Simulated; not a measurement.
# As2C5N6, a composed functional: a self-consistent calculation at fixed positions

Program: an electronic-structure code (development build), plane waves with its own PAW datasets. The cell is a crystal's, with a point defect. It was generated, and needn't be a real material.

## Input

Lengths are in Å, energies in eV and positions fractional. Keys for the starting density, mixing and convergence are left out.

```yaml
crystal:
  lattice:
    - [4.732029, 3.527648, -0.094998]
    - [4.642968, -3.409029, -0.098356]
    - [1.951546, 0.018105, -8.684948]
  atoms:
    - { symbol: As, position: [0.301434, 0.288727, 0.737241] }
    - { symbol: As, position: [0.699528, 0.708678, 0.268065] }
    - { symbol: C, position: [0.981139, 0.565411, 0.365315] }
    - { symbol: "N", position: [0.375441, 0.984215, 0.054422] }
    - { symbol: "N", position: [0.012862, 0.6102, 0.949195] }
    - { symbol: C, position: [0.988521, 0.241381, 0.746931] }
    - { symbol: C, position: [0.772546, 0.990759, 0.254391] }
    - { symbol: "N", position: [0.787259, 0.217903, 0.758595] }
    - { symbol: "N", position: [0.780962, 0.203545, 0.245519] }
    - { symbol: "N", position: [0.515503, 0.874139, 0.553322] }
    - { symbol: "N", position: [0.145707, 0.481732, 0.44289] }
    - { symbol: C, position: [0.345149, 0.081924, 0.935743] }
    - { symbol: C, position: [0.914253, 0.653535, 0.069124] }
kpoints:
  mp_grid: { grid: [3, 4, 2], shift: [0.0, 0.0, 0.0] }
magnetization:
  spin_polarized: false
scf:
  occupations: { method: fermi_dirac }
  lower_state_search: "off"
hamiltonian:
  pseudopotentials: { kind: paw }
  xc: { exchange: r2scan, correlation: pbesol }
basis:
  ecutwfc: 500
```

## Result

- Free energy: -13300.7104 eV per cell, -1023.1316 eV per atom (its zero depends on the PAW datasets)
- Energy extrapolated to zero smearing: -13300.5734 eV per cell
- Valence electrons: 80
- k-points at the start of the run: 14
- Spin: not polarised

Electrons near each atom are the smooth valence density's integral over a sphere (radii in Å: As 1.40, C 1.06, N 1.02). The spheres may overlap, only waves up to 11 Å⁻¹ are summed, and the values aren't ionic charges.

| Atom | Electrons |
|---|---|
| As 1 | 13.96 |
| As 2 | 14.61 |
| C 3 | 4.44 |
| N 4 | 5.37 |
| N 5 | 5.29 |
| C 6 | 4.46 |
| C 7 | 4.59 |
| N 8 | 5.11 |
| N 9 | 5.08 |
| N 10 | 4.11 |
| N 11 | 5.09 |
| C 12 | 4.84 |
| C 13 | 4.69 |

Long-wave Fourier components of the smooth valence density, as its integral over the cell times exp(-iG·r), in electrons:

| h k l | d, Å | Re | Im |
|---|---|---|---|
| 0 0 1 | 8.643 | 1.87 | -3.05 |
| 1 0 0 | 5.585 | 1.44 | 4.98 |
| 0 1 0 | 5.451 | -3.08 | -3.46 |
| 1 0 1 | 5.036 | 28.5 | -3.01 |
| 0 1 1 | 4.944 | 33.6 | 0.94 |
| 1 1 0 | 4.551 | -31.4 | 1.04 |
| 1 1 1 | 4.495 | -5.33 | 1.13 |
| 1 0 -1 | 4.407 | -22.8 | -0.37 |
| 0 1 -1 | 4.336 | -21.5 | -0.69 |
| 0 0 2 | 4.321 | -21.0 | 3.91 |
| 1 0 2 | 3.687 | 0.79 | -7.87 |
| 1 1 -1 | 3.680 | 4.46 | -3.05 |
| 0 1 2 | 3.653 | -0.40 | 6.37 |
| 1 1 2 | 3.592 | -4.85 | -3.15 |

This state isn't known to be the ground state.
